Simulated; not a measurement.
# SrBi2O6, r2SCAN: a self-consistent calculation at fixed positions

Program: an electronic-structure code (development build), plane waves with its own PAW datasets. The cell is strained, with displaced atoms. It was generated, and needn't be a real material.

## Input

Lengths are in Å, energies in eV and positions fractional. Keys for the starting density, mixing and convergence are left out.

```yaml
crystal:
  lattice:
    - [2.905797, 4.967013, 0.015831]
    - [-2.728109, 4.864425, -0.029952]
    - [0.044125, -0.007858, 5.590803]
  atoms:
    - { symbol: Sr, position: [0.999689, 0.999258, 0.993531] }
    - { symbol: Bi, position: [0.328995, 0.338385, 0.497239] }
    - { symbol: Bi, position: [0.66774, 0.669199, 0.500868] }
    - { symbol: O, position: [0.616937, 0.376704, 0.269746] }
    - { symbol: O, position: [0.999144, 0.62675, 0.282177] }
    - { symbol: O, position: [0.369199, 0.997222, 0.291746] }
    - { symbol: O, position: [0.998424, 0.371236, 0.700307] }
    - { symbol: O, position: [0.357027, 0.637071, 0.71358] }
    - { symbol: O, position: [0.619012, 0.005369, 0.719099] }
kpoints:
  mp_grid: { grid: [4, 4, 3], shift: [0.5, 0.5, 0.0] }
magnetization:
  spin_polarized: false
scf:
  occupations: { method: fermi_dirac }
  lower_state_search: "off"
hamiltonian:
  pseudopotentials: { kind: paw }
  xc: r2scan
basis:
  ecutwfc: 500
```

## Result

- Free energy: -31786.2478 eV per cell, -3531.8053 eV per atom (its zero depends on the PAW datasets)
- Energy extrapolated to zero smearing: -31786.2477 eV per cell
- Valence electrons: 76
- k-points at the start of the run: 24
- Spin: not polarised

Electrons near each atom are the smooth valence density's integral over a sphere (radii in Å: Sr 1.40, Bi 1.40, O 0.95). The spheres may overlap, only waves up to 11 Å⁻¹ are summed, and the values aren't ionic charges.

| Atom | Electrons |
|---|---|
| Sr 1 | 7.94 |
| Bi 2 | 12.97 |
| Bi 3 | 12.92 |
| O 4 | 5.60 |
| O 5 | 5.64 |
| O 6 | 5.65 |
| O 7 | 5.66 |
| O 8 | 5.63 |
| O 9 | 5.64 |

Long-wave Fourier components of the smooth valence density, as its integral over the cell times exp(-iG·r), in electrons:

| h k l | d, Å | Re | Im |
|---|---|---|---|
| 0 0 1 | 5.590 | -23.5 | -0.03 |
| 1 0 0 | 4.964 | -8.10 | -0.93 |
| 1 1 0 | 4.913 | -8.49 | 0.31 |
| 0 1 0 | 4.811 | -8.37 | 0.49 |
| 1 0 1 | 3.735 | 15.1 | 1.35 |
| 1 1 -1 | 3.696 | 16.5 | 0.42 |
| 1 0 -1 | 3.689 | 14.8 | 0.38 |
| 1 1 1 | 3.684 | 16.7 | 0.68 |
| 0 1 -1 | 3.674 | 15.8 | -1.11 |
| 0 1 1 | 3.619 | 15.3 | 0.66 |
| 2 1 0 | 2.877 | 7.01 | -0.90 |
| 1 -1 0 | 2.815 | 5.96 | 0.14 |
| 0 0 2 | 2.795 | -4.27 | -0.61 |
| 1 2 0 | 2.788 | 6.69 | -0.57 |

This state isn't known to be the ground state.
